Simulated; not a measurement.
# AlB2Fe2, PBE: a self-consistent calculation at fixed positions

Program: an electronic-structure code (development build), plane waves with its own PAW datasets. The cell matches entry 1530233 of the Crystallography Open Database, at 1.023 times its volume per atom.

## Input

Lengths are in Å, energies in eV and positions fractional. Keys for the starting density, mixing and convergence are left out.

```yaml
crystal:
  lattice:
    - [2.945629, 0.0, 0.0]
    - [1.472815, -5.565758, 0.0]
    - [0.0, 0.0, -2.897257]
  atoms:
    - { symbol: Al, position: [0.0, 0.0, 0.0] }
    - { symbol: B, position: [0.22, 0.56, 0.0] }
    - { symbol: B, position: [0.78, 0.44, 0.0] }
    - { symbol: Fe, position: [0.352, 0.296, 0.5] }
    - { symbol: Fe, position: [0.648, 0.704, 0.5] }
kpoints:
  mp_grid: { grid: [6, 3, 6], shift: [0.5, 0.5, 0.0] }
magnetization:
  spin_polarized: false
scf:
  occupations: { method: cold, width: 0.0486 }
  lower_state_search: "off"
hamiltonian:
  pseudopotentials: { kind: paw }
  xc: pbe
basis:
  ecutwfc: 420
```

## Result

- Free energy: -9811.5681 eV per cell, -1962.3136 eV per atom (its zero depends on the PAW datasets)
- Energy extrapolated to zero smearing: -9811.5688 eV per cell
- Valence electrons: 41
- k-points at the start of the run: 36
- Spin: not polarised

Electrons near each atom are the smooth valence density's integral over a sphere (radii in Å: Al 1.40, B 1.15, Fe 1.40). The spheres may overlap, only waves up to 11 Å⁻¹ are summed, and the values aren't ionic charges.

| Atom | Electrons |
|---|---|
| Al 1 | 2.39 |
| B 2 | 3.64 |
| B 3 | 3.64 |
| Fe 4 | 16.37 |
| Fe 5 | 16.37 |

Long-wave Fourier components of the smooth valence density, as its integral over the cell times exp(-iG·r), in electrons:

| h k l | d, Å | Re | Im |
|---|---|---|---|
| 0 1 0 | 5.566 | -10.8 | 0.00 |
| 0 0 1 | 2.897 | -19.5 | 0.00 |
| 1 0 0 | 2.848 | -12.4 | 0.00 |
| 1 1 0 | 2.848 | -12.4 | 0.00 |
| 0 2 0 | 2.783 | -16.1 | 0.00 |
| 0 1 1 | 2.570 | 4.09 | 0.00 |
| 0 1 -1 | 2.570 | 4.09 | 0.00 |
| 1 2 0 | 2.307 | 17.1 | 0.00 |
| 1 -1 0 | 2.307 | 17.1 | 0.00 |
| 1 0 1 | 2.031 | 10.2 | 0.00 |
| 1 0 -1 | 2.031 | 10.2 | 0.00 |
| 1 1 1 | 2.031 | 10.2 | 0.00 |
| 1 1 -1 | 2.031 | 10.2 | 0.00 |
| 0 2 1 | 2.007 | 14.8 | 0.00 |

This state isn't known to be the ground state.
